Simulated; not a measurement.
# K2Cd2O12N5, PBE: a self-consistent calculation at fixed positions

Program: an electronic-structure code (development build), plane waves with its own PAW datasets. The cell is a crystal's, with a point defect. It was generated, and needn't be a real material.

## Input

Lengths are in Å, energies in eV and positions fractional. Keys for the starting density, mixing and convergence are left out.

```yaml
crystal:
  lattice:
    - [7.329352, 4.318951, 6.023973]
    - [-3.711591, 2.245666, 3.008437]
    - [0.051185, -4.141412, 2.820341]
  atoms:
    - { symbol: K, position: [0.320312, 0.645621, 0.644784] }
    - { symbol: K, position: [0.81944, 0.640659, 0.637593] }
    - { symbol: Cd, position: [0.055915, 0.109615, 0.109747] }
    - { symbol: Cd, position: [0.554391, 0.110797, 0.110474] }
    - { symbol: O, position: [0.463199, 0.163188, 0.682771] }
    - { symbol: O, position: [0.961865, 0.162392, 0.682412] }
    - { symbol: O, position: [0.34234, 0.925733, 0.167169] }
    - { symbol: O, position: [0.84134, 0.927656, 0.157908] }
    - { symbol: O, position: [0.081076, 0.681534, 0.927746] }
    - { symbol: O, position: [0.582405, 0.675549, 0.92606] }
    - { symbol: "N", position: [0.061507, 0.175251, 0.561767] }
    - { symbol: "N", position: [0.564687, 0.175593, 0.561775] }
    - { symbol: "N", position: [0.780202, 0.124369, 0.170442] }
    - { symbol: "N", position: [0.085135, 0.562183, 0.129118] }
    - { symbol: "N", position: [0.588928, 0.561379, 0.126164] }
    - { symbol: O, position: [0.160448, 0.164361, 0.683188] }
    - { symbol: O, position: [0.660422, 0.167287, 0.685422] }
    - { symbol: O, position: [0.343038, 0.323299, 0.163656] }
    - { symbol: O, position: [0.843062, 0.32331, 0.170156] }
    - { symbol: O, position: [0.08205, 0.687632, 0.320763] }
    - { symbol: O, position: [0.582275, 0.686344, 0.324354] }
kpoints:
  mp_grid: { grid: [2, 4, 4], shift: [0.5, 0.0, 0.5] }
magnetization:
  spin_polarized: false
scf:
  occupations: { method: gaussian, width: 0.0552 }
  lower_state_search: "off"
hamiltonian:
  pseudopotentials: { kind: paw }
  xc: pbe
basis:
  ecutwfc: 420
```

## Result

- Free energy: -28291.5519 eV per cell, -1347.2168 eV per atom (its zero depends on the PAW datasets)
- Energy extrapolated to zero smearing: -28291.5365 eV per cell
- Valence electrons: 155
- k-points at the start of the run: 16
- Spin: not polarised

Electrons near each atom are the smooth valence density's integral over a sphere (radii in Å: K 1.40, Cd 1.40, O 0.95, N 1.02). The spheres may overlap, only waves up to 11 Å⁻¹ are summed, and the values aren't ionic charges.

| Atom | Electrons |
|---|---|
| K 1 | 7.81 |
| K 2 | 7.81 |
| Cd 3 | 18.66 |
| Cd 4 | 18.72 |
| O 5 | 6.00 |
| O 6 | 6.07 |
| O 7 | 5.27 |
| O 8 | 6.06 |
| O 9 | 6.08 |
| O 10 | 6.11 |
| N 11 | 6.45 |
| N 12 | 6.48 |
| N 13 | 6.23 |
| N 14 | 6.64 |
| N 15 | 6.60 |
| O 16 | 6.07 |
| O 17 | 6.15 |
| O 18 | 5.25 |
| O 19 | 5.98 |
| O 20 | 6.22 |
| O 21 | 6.14 |

Long-wave Fourier components of the smooth valence density, as its integral over the cell times exp(-iG·r), in electrons:

| h k l | d, Å | Re | Im |
|---|---|---|---|
| 1 0 0 | 10.423 | 0.79 | 4.69 |
| 0 1 0 | 5.275 | 23.8 | -22.1 |
| 2 0 0 | 5.212 | 30.5 | -26.3 |
| 0 0 1 | 5.007 | 24.5 | -21.2 |
| 1 1 0 | 4.727 | 3.65 | 1.95 |
| 1 -1 0 | 4.686 | -2.33 | 2.57 |
| 1 0 -1 | 4.530 | -3.05 | 2.39 |
| 1 0 1 | 4.497 | 3.76 | 0.88 |
| 2 1 0 | 3.728 | 10.7 | -21.9 |
| 0 1 -1 | 3.702 | 14.5 | 4.42 |
| 2 -1 0 | 3.687 | 21.1 | 7.44 |
| 2 0 -1 | 3.628 | 20.4 | -2.88 |
| 2 0 1 | 3.593 | 9.64 | -22.2 |
| 0 1 1 | 3.565 | 10.2 | -15.2 |

This state isn't known to be the ground state.
